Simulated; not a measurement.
# O4F4Sb4, PBE: a self-consistent calculation at fixed positions

Program: an electronic-structure code (development build), plane waves with its own PAW datasets. The cell is strained, with displaced atoms. It was generated, and needn't be a real material.

## Input

Lengths are in Å, energies in eV and positions fractional. Keys for the starting density, mixing and convergence are left out.

```yaml
crystal:
  lattice:
    - [8.933917, 0.055835, -0.170401]
    - [0.025794, 4.329621, 0.042131]
    - [-0.105298, 0.056356, 5.622729]
  atoms:
    - { symbol: O, position: [0.059406, 0.723646, 0.106939] }
    - { symbol: O, position: [0.450957, 0.239996, 0.583311] }
    - { symbol: O, position: [0.560404, 0.759453, 0.42245] }
    - { symbol: O, position: [0.932807, 0.287278, 0.886023] }
    - { symbol: F, position: [0.290415, 0.239839, 0.065024] }
    - { symbol: F, position: [0.244939, 0.73714, 0.504753] }
    - { symbol: F, position: [0.752158, 0.252192, 0.463456] }
    - { symbol: F, position: [0.736747, 0.714681, 0.971001] }
    - { symbol: Sb, position: [0.065259, 0.226034, 0.222815] }
    - { symbol: Sb, position: [0.435796, 0.698621, 0.753796] }
    - { symbol: Sb, position: [0.555395, 0.230551, 0.248995] }
    - { symbol: Sb, position: [0.904495, 0.754891, 0.811532] }
kpoints:
  mp_grid: { grid: [2, 4, 3], shift: [0.5, 0.5, 0.5] }
magnetization:
  spin_polarized: false
scf:
  occupations: { method: fermi_dirac }
  lower_state_search: "off"
hamiltonian:
  pseudopotentials: { kind: paw }
  xc: pbe
basis:
  ecutwfc: 420
```

## Result

- Free energy: -31438.3599 eV per cell, -2619.8633 eV per atom (its zero depends on the PAW datasets)
- Energy extrapolated to zero smearing: -31438.3599 eV per cell
- Valence electrons: 112
- k-points at the start of the run: 12
- Spin: not polarised

Electrons near each atom are the smooth valence density's integral over a sphere (radii in Å: O 0.95, F 0.96, Sb 1.40). The spheres may overlap, only waves up to 11 Å⁻¹ are summed, and the values aren't ionic charges.

| Atom | Electrons |
|---|---|
| O 1 | 5.63 |
| O 2 | 5.57 |
| O 3 | 5.54 |
| O 4 | 5.65 |
| F 5 | 6.64 |
| F 6 | 6.63 |
| F 7 | 6.66 |
| F 8 | 6.81 |
| Sb 9 | 12.76 |
| Sb 10 | 12.76 |
| Sb 11 | 12.87 |
| Sb 12 | 13.51 |

Long-wave Fourier components of the smooth valence density, as its integral over the cell times exp(-iG·r), in electrons:

| h k l | d, Å | Re | Im |
|---|---|---|---|
| 1 0 0 | 8.929 | -3.82 | 2.41 |
| 0 0 1 | 5.619 | 5.17 | -3.05 |
| 1 0 -1 | 4.839 | 24.4 | 2.91 |
| 1 0 1 | 4.676 | 14.2 | 1.18 |
| 2 0 0 | 4.464 | 19.3 | 4.77 |
| 0 1 0 | 4.329 | -3.16 | -0.44 |
| 1 1 0 | 3.915 | -0.59 | 1.10 |
| 1 -1 0 | 3.876 | 2.79 | -1.46 |
| 2 0 -1 | 3.562 | 37.9 | 6.52 |
| 0 1 1 | 3.463 | -33.3 | -3.57 |
| 2 0 1 | 3.433 | -31.7 | 3.32 |
| 0 1 -1 | 3.396 | 28.6 | 8.13 |
| 1 -1 -1 | 3.243 | 21.9 | -7.55 |
| 1 1 1 | 3.214 | -16.7 | 2.10 |

This state isn't known to be the ground state.
